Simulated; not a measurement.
# La2Cu2Ga6, LDA: a self-consistent calculation at fixed positions

Program: an electronic-structure code (development build), plane waves with its own PAW datasets. The cell matches entry 4344611 of the Crystallography Open Database, at 0.961 times its volume per atom.

## Input

Lengths are in Å, energies in eV and positions fractional. Keys for the starting density, mixing and convergence are left out.

```yaml
crystal:
  lattice:
    - [0.0, 4.22712824, 0.0]
    - [2.11356412, -2.11356412, 5.15510905]
    - [-4.22712824, 0.0, 10.3102181]
  atoms:
    - { symbol: La, position: [0.0668, 0.1336, 0.0668] }
    - { symbol: La, position: [0.5668, 0.1336, 0.5668] }
    - { symbol: Cu, position: [0.2602, 0.5204, 0.2602] }
    - { symbol: Cu, position: [0.7602, 0.5204, 0.7602] }
    - { symbol: Ga, position: [0.19135, 0.3827, 0.69135] }
    - { symbol: Ga, position: [0.69135, 0.3827, 0.19135] }
    - { symbol: Ga, position: [0.44135, 0.8827, 0.94135] }
    - { symbol: Ga, position: [0.94135, 0.8827, 0.44135] }
    - { symbol: Ga, position: [0.37575, 0.7515, 0.37575] }
    - { symbol: Ga, position: [0.87575, 0.7515, 0.87575] }
kpoints:
  mp_grid: { grid: [5, 5, 3], shift: [0.0, 0.0, 0.5] }
magnetization:
  spin_polarized: true
scf:
  occupations: { method: fermi_dirac }
hamiltonian:
  pseudopotentials: { kind: paw }
  xc: lda
basis:
  ecutwfc: 420
```

## Result

- Free energy: -47511.0946 eV per cell, -4751.1095 eV per atom (its zero depends on the PAW datasets)
- Energy extrapolated to zero smearing: -47511.0299 eV per cell
- Valence electrons: 138
- k-points at the start of the run: 24
- Spin: collinear, with every site's spin moment under 0.01 μB

Electrons near each atom are the smooth valence density's integral over a sphere (radii in Å: La 1.40, Cu 1.40, Ga 1.40). The spheres may overlap, only waves up to 11 Å⁻¹ are summed, and the values aren't ionic charges.

| Atom | Electrons |
|---|---|
| La 1 | 8.19 |
| La 2 | 8.19 |
| Cu 3 | 18.84 |
| Cu 4 | 18.84 |
| Ga 5 | 12.27 |
| Ga 6 | 12.27 |
| Ga 7 | 12.27 |
| Ga 8 | 12.27 |
| Ga 9 | 12.49 |
| Ga 10 | 12.49 |

Long-wave Fourier components of the smooth valence density, as its integral over the cell times exp(-iG·r), in electrons:

| h k l | d, Å | Re | Im |
|---|---|---|---|
| 0 1 2 | 5.155 | 13.5 | 21.6 |
| 0 0 2 | 3.911 | -24.1 | 16.2 |
| 0 1 0 | 3.911 | -24.1 | 16.2 |
| 1 0 1 | 3.911 | -24.1 | 16.1 |
| 1 -1 -1 | 3.911 | -24.1 | -16.1 |
| 1 0 -1 | 2.989 | 18.7 | 0.00 |
| 1 -1 1 | 2.989 | 18.7 | 0.00 |
| 0 1 4 | 2.667 | -31.1 | -10.4 |
| 0 2 2 | 2.667 | -31.1 | -10.4 |
| 1 1 3 | 2.667 | -31.1 | -10.4 |
| 1 -2 -3 | 2.667 | -31.1 | 10.4 |
| 1 0 3 | 2.586 | 5.54 | -45.5 |
| 1 1 1 | 2.586 | 5.55 | -45.5 |
| 1 -2 -1 | 2.586 | 5.55 | 45.5 |

This state isn't known to be the ground state.
